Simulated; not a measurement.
# Er3Fe9, r2SCAN: a self-consistent calculation at fixed positions

Program: an electronic-structure code (development build), plane waves with its own PAW datasets. The cell is a known structure type with other elements put in, at an estimated volume. It was generated, and needn't be a real material.

## Input

Lengths are in Å, energies in eV and positions fractional. Keys for the starting density, mixing and convergence are left out.

```yaml
crystal:
  lattice:
    - [2.492333, 4.316847, 0.0]
    - [-2.492333, 4.316847, 0.0]
    - [-2.492333, 1.438946, 8.092631]
  atoms:
    - { symbol: Er, position: [0.14016, 0.71968, 0.42048] }
    - { symbol: Er, position: [0.85984, 0.28032, 0.57952] }
    - { symbol: Fe, position: [0.5, 0.0, 0.5] }
    - { symbol: Fe, position: [0.3334, 0.3332, 0.0002] }
    - { symbol: Fe, position: [0.6666, 0.6668, 0.9998] }
    - { symbol: Fe, position: [0.58406, 0.83188, 0.24318] }
    - { symbol: Fe, position: [0.58406, 0.34088, 0.24318] }
    - { symbol: Fe, position: [0.07506, 0.34088, 0.24318] }
    - { symbol: Fe, position: [0.41594, 0.16812, 0.75682] }
    - { symbol: Fe, position: [0.92494, 0.65912, 0.75682] }
    - { symbol: Fe, position: [0.41594, 0.65912, 0.75682] }
    - { symbol: Er, position: [0.0, 0.0, 0.0] }
kpoints:
  mp_grid: { grid: [4, 5, 3], shift: [0.5, 0.0, 0.5] }
magnetization:
  spin_polarized: false
scf:
  occupations: { method: fermi_dirac, width: 0.0132 }
hamiltonian:
  pseudopotentials: { kind: paw }
  xc: r2scan
basis:
  ecutwfc: 500
```

## Result

- Free energy: -76654.3290 eV per cell, -6387.8608 eV per atom (its zero depends on the PAW datasets)
- Energy extrapolated to zero smearing: -76654.3098 eV per cell
- Valence electrons: 210
- k-points at the start of the run: 30
- Spin: not polarised

Electrons near each atom are the smooth valence density's integral over a sphere (radii in Å: Er 1.40, Fe 1.40). The spheres may overlap, only waves up to 11 Å⁻¹ are summed, and the values aren't ionic charges.

| Atom | Electrons |
|---|---|
| Er 1 | 20.17 |
| Er 2 | 20.17 |
| Fe 3 | 15.87 |
| Fe 4 | 15.96 |
| Fe 5 | 15.96 |
| Fe 6 | 15.97 |
| Fe 7 | 15.97 |
| Fe 8 | 15.97 |
| Fe 9 | 15.97 |
| Fe 10 | 15.97 |
| Fe 11 | 15.97 |
| Er 12 | 20.07 |

Long-wave Fourier components of the smooth valence density, as its integral over the cell times exp(-iG·r), in electrons:

| h k l | d, Å | Re | Im |
|---|---|---|---|
| 0 0 1 | 8.093 | 3.58 | 0.00 |
| 0 1 1 | 4.250 | -9.59 | 0.00 |
| 1 1 0 | 4.250 | -9.59 | 0.00 |
| 1 0 0 | 4.250 | -9.59 | 0.00 |
| 0 1 0 | 4.067 | -4.90 | 0.00 |
| 1 0 -1 | 4.067 | -4.90 | 0.00 |
| 1 1 1 | 4.067 | -4.90 | 0.00 |
| 0 0 2 | 4.046 | -3.68 | 0.00 |
| 0 1 2 | 3.518 | -0.81 | 0.00 |
| 1 1 -1 | 3.518 | -0.81 | 0.00 |
| 1 0 1 | 3.518 | -0.81 | 0.00 |
| 0 1 -1 | 3.226 | 0.86 | 0.00 |
| 1 1 2 | 3.226 | 0.86 | 0.00 |
| 1 0 -2 | 3.226 | 0.86 | 0.00 |

This state isn't known to be the ground state.
